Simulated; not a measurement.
# Hg3Sr3O6, r2SCAN: a self-consistent calculation at fixed positions

Program: an electronic-structure code (development build), plane waves with its own PAW datasets. The cell is strained, with displaced atoms. It was generated, and needn't be a real material.

## Input

Lengths are in Å, energies in eV and positions fractional. Keys for the starting density, mixing and convergence are left out.

```yaml
crystal:
  lattice:
    - [3.803961, -0.018031, 0.004135]
    - [-1.917596, 3.319241, 0.002921]
    - [0.020488, 0.028538, 19.053]
  atoms:
    - { symbol: Hg, position: [0.346547, 0.019553, 0.67346] }
    - { symbol: Hg, position: [0.980253, 0.360796, 0.334513] }
    - { symbol: Hg, position: [0.582411, 0.610325, 0.987765] }
    - { symbol: Sr, position: [0.413189, 0.005753, 0.161743] }
    - { symbol: Sr, position: [0.956441, 0.372332, 0.834514] }
    - { symbol: Sr, position: [0.610785, 0.622454, 0.501368] }
    - { symbol: O, position: [0.576873, 0.613791, 0.100604] }
    - { symbol: O, position: [0.356812, 0.99271, 0.775569] }
    - { symbol: O, position: [0.016991, 0.353397, 0.440915] }
    - { symbol: O, position: [0.637872, 0.634686, 0.896345] }
    - { symbol: O, position: [0.044222, 0.341989, 0.237045] }
    - { symbol: O, position: [0.354433, 0.993021, 0.564028] }
kpoints:
  mp_grid: { grid: [6, 5, 1], shift: [0.0, 0.0, 0.5] }
magnetization:
  spin_polarized: false
scf:
  occupations: { method: cold, width: 0.0831 }
  lower_state_search: "off"
hamiltonian:
  pseudopotentials: { kind: paw }
  xc: r2scan
basis:
  ecutwfc: 500
```

## Result

- Free energy: -55564.5734 eV per cell, -4630.3811 eV per atom (its zero depends on the PAW datasets)
- Energy extrapolated to zero smearing: -55564.5734 eV per cell
- Valence electrons: 126
- k-points at the start of the run: 16
- Spin: not polarised

Electrons near each atom are the smooth valence density's integral over a sphere (radii in Å: Hg 1.40, Sr 1.40, O 0.95). The spheres may overlap, only waves up to 11 Å⁻¹ are summed, and the values aren't ionic charges.

| Atom | Electrons |
|---|---|
| Hg 1 | 18.75 |
| Hg 2 | 18.90 |
| Hg 3 | 19.12 |
| Sr 4 | 8.15 |
| Sr 5 | 8.23 |
| Sr 6 | 8.17 |
| O 7 | 5.63 |
| O 8 | 5.72 |
| O 9 | 5.67 |
| O 10 | 5.88 |
| O 11 | 5.71 |
| O 12 | 5.61 |

Long-wave Fourier components of the smooth valence density, as the integral over the cell of the density times exp(-iG·r), in electrons:

| h k l | d, Å | Re | Im |
|---|---|---|---|
| 0 0 1 | 19.053 | 0.77 | 2.35 |
| 0 0 2 | 9.527 | -0.36 | 4.23 |
| 0 0 3 | 6.351 | 15.5 | 1.57 |
| 0 0 4 | 4.763 | 1.09 | 3.67 |
| 0 0 5 | 3.811 | -4.96 | 6.05 |
| 1 -1 0 | 3.312 | -7.17 | 2.20 |
| 0 1 0 | 3.310 | -10.5 | -4.36 |
| 1 0 0 | 3.285 | -13.3 | -4.19 |
| 1 -1 1 | 3.263 | 48.4 | 4.67 |
| 0 1 1 | 3.263 | -24.9 | 38.5 |
| 1 -1 -1 | 3.263 | -1.88 | 0.86 |
| 0 1 -1 | 3.260 | -2.97 | -3.98 |
| 1 0 1 | 3.239 | -8.37 | -6.06 |
| 1 0 -1 | 3.235 | -28.0 | 35.2 |

This state isn't known to be the ground state.
